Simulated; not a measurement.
# ErNiSb, r2SCAN: a self-consistent calculation at fixed positions

Program: an electronic-structure code (development build), plane waves with its own PAW datasets. The cell matches entry 1524278 of the Crystallography Open Database, at 0.970 times its volume per atom.

## Input

Lengths are in Å, energies in eV and positions fractional. Keys for the starting density, mixing and convergence are left out.

```yaml
crystal:
  lattice:
    - [0.0, 3.10349183, 3.10349183]
    - [3.10349183, 0.0, 3.10349183]
    - [3.10349183, 3.10349183, 0.0]
  symmetry: { detect: false, time_reversal: true }
  atoms:
    - { symbol: Er, position: [0.5, 0.5, 0.5], spin: 3.0 }
    - { symbol: Ni, position: [0.25, 0.25, 0.25], spin: 2.0 }
    - { symbol: Sb, position: [0.0, 0.0, 0.0] }
kpoints:
  mp_grid: { grid: [5, 5, 5], shift: [0.0, 0.0, 0.0] }
magnetization:
  spin_polarized: true
scf:
  occupations: { method: fermi_dirac }
  lower_state_search: "off"
hamiltonian:
  pseudopotentials: { kind: paw }
  xc: r2scan
basis:
  ecutwfc: 500
```

## Result

- Free energy: -24446.9244 eV per cell, -8148.9748 eV per atom (its zero depends on the PAW datasets)
- Energy extrapolated to zero smearing: -24446.9149 eV per cell
- Valence electrons: 55
- k-points at the start of the run: 63
- Spin: collinear
- Total spin moment of the cell: about 3.0 μB

Electrons near each atom are the smooth valence density's integral over a sphere (radii in Å: Er 1.40, Ni 1.38, Sb 1.40). The spheres may overlap, only waves up to 11 Å⁻¹ are summed, and the values aren't ionic charges. The spin moments are the program's own, from other spheres that don't overlap.

| Atom | Electrons | Spin moment, μB |
|---|---|---|
| Er 1 | 19.98 | 2.96 |
| Ni 2 | 17.95 | 0.01 |
| Sb 3 | 13.30 | -0.01 |

Long-wave Fourier components of the smooth valence density, as its integral over the cell times exp(-iG·r), in electrons:

| h k l | d, Å | Re | Im |
|---|---|---|---|
| 0 1 0 | 3.584 | -5.80 | -14.8 |
| 1 0 0 | 3.584 | -5.80 | -14.8 |
| 0 0 1 | 3.584 | -5.80 | -14.8 |
| 1 1 1 | 3.584 | -5.80 | 14.8 |
| 0 1 1 | 3.103 | 9.95 | 0.00 |
| 1 0 1 | 3.103 | 9.95 | 0.00 |
| 1 1 0 | 3.103 | 9.95 | 0.00 |
| 0 1 -1 | 2.195 | 28.9 | 0.00 |
| 1 0 -1 | 2.195 | 28.9 | 0.00 |
| 1 -1 0 | 2.195 | 28.9 | 0.00 |
| 1 2 1 | 2.195 | 28.9 | 0.00 |
| 2 1 1 | 2.195 | 28.9 | 0.00 |
| 1 1 2 | 2.195 | 28.9 | 0.00 |
| 1 2 0 | 1.871 | -3.97 | 9.82 |

This state isn't known to be the ground state. An open f shell has many self-consistent states, and a run often ends in a higher one.
